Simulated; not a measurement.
# Nd2O3, a composed functional: a self-consistent calculation at fixed positions

Program: an electronic-structure code (development build), plane waves with its own PAW datasets. The cell is disordered. It was generated, and needn't be a real material.

## Input

Lengths are in Å, energies in eV and positions fractional. Keys for the starting density, mixing and convergence are left out.

```yaml
crystal:
  lattice:
    - [5.047669, -0.479343, -0.009909]
    - [-0.075128, 4.107798, 0.454767]
    - [0.241321, 0.494089, 4.198573]
  atoms:
    - { symbol: Nd, position: [0.590236, 0.876378, 0.559957] }
    - { symbol: Nd, position: [0.174373, 0.329104, 0.111642] }
    - { symbol: O, position: [0.902448, 0.817164, 0.01179] }
    - { symbol: O, position: [0.903178, 0.388716, 0.605204] }
    - { symbol: O, position: [0.713274, 0.467536, 0.233299] }
kpoints:
  mp_grid: { grid: [4, 5, 5], shift: [0.5, 0.0, 0.5] }
magnetization:
  spin_polarized: false
scf:
  occupations: { method: fermi_dirac, width: 0.0737 }
  lower_state_search: standard
hamiltonian:
  pseudopotentials: { kind: paw }
  xc: { exchange: r2scan, correlation: pbe }
basis:
  ecutwfc: 500
```

## Result

- Free energy: -16387.3958 eV per cell, -3277.4792 eV per atom (its zero depends on the PAW datasets)
- Energy extrapolated to zero smearing: -16387.2298 eV per cell
- Valence electrons: 46
- k-points at the start of the run: 50
- Spin: not polarised

Electrons near each atom are the smooth valence density's integral over a sphere (radii in Å: Nd 1.40, O 0.95). The spheres may overlap, only waves up to 11 Å⁻¹ are summed, and the values aren't ionic charges.

| Atom | Electrons |
|---|---|
| Nd 1 | 11.50 |
| Nd 2 | 11.51 |
| O 3 | 5.56 |
| O 4 | 5.57 |
| O 5 | 5.57 |

Long-wave Fourier components of the smooth valence density, as the integral over the cell of the density times exp(-iG·r), in electrons:

| h k l | d, Å | Re | Im |
|---|---|---|---|
| 1 0 0 | 5.026 | 3.83 | 8.00 |
| 0 0 1 | 4.116 | 0.15 | -4.72 |
| 0 1 0 | 3.997 | -4.82 | -1.35 |
| 1 -1 0 | 3.339 | 1.92 | 6.68 |
| 1 0 1 | 3.302 | 6.30 | -8.71 |
| 0 1 1 | 3.269 | -7.78 | 3.28 |
| 1 0 -1 | 3.079 | 10.7 | -6.15 |
| 1 1 0 | 2.953 | -12.8 | -5.11 |
| 1 -1 -1 | 2.800 | 14.4 | 1.12 |
| 1 1 1 | 2.684 | 0.92 | 7.23 |
| 0 1 -1 | 2.585 | 1.64 | -6.37 |
| 2 0 0 | 2.513 | -1.39 | -3.19 |
| 1 -1 1 | 2.426 | 6.07 | -8.76 |
| 2 -1 0 | 2.259 | 6.50 | -5.18 |

This state isn't known to be the ground state. Spin polarisation was switched off, and a magnetic state may lie much lower.
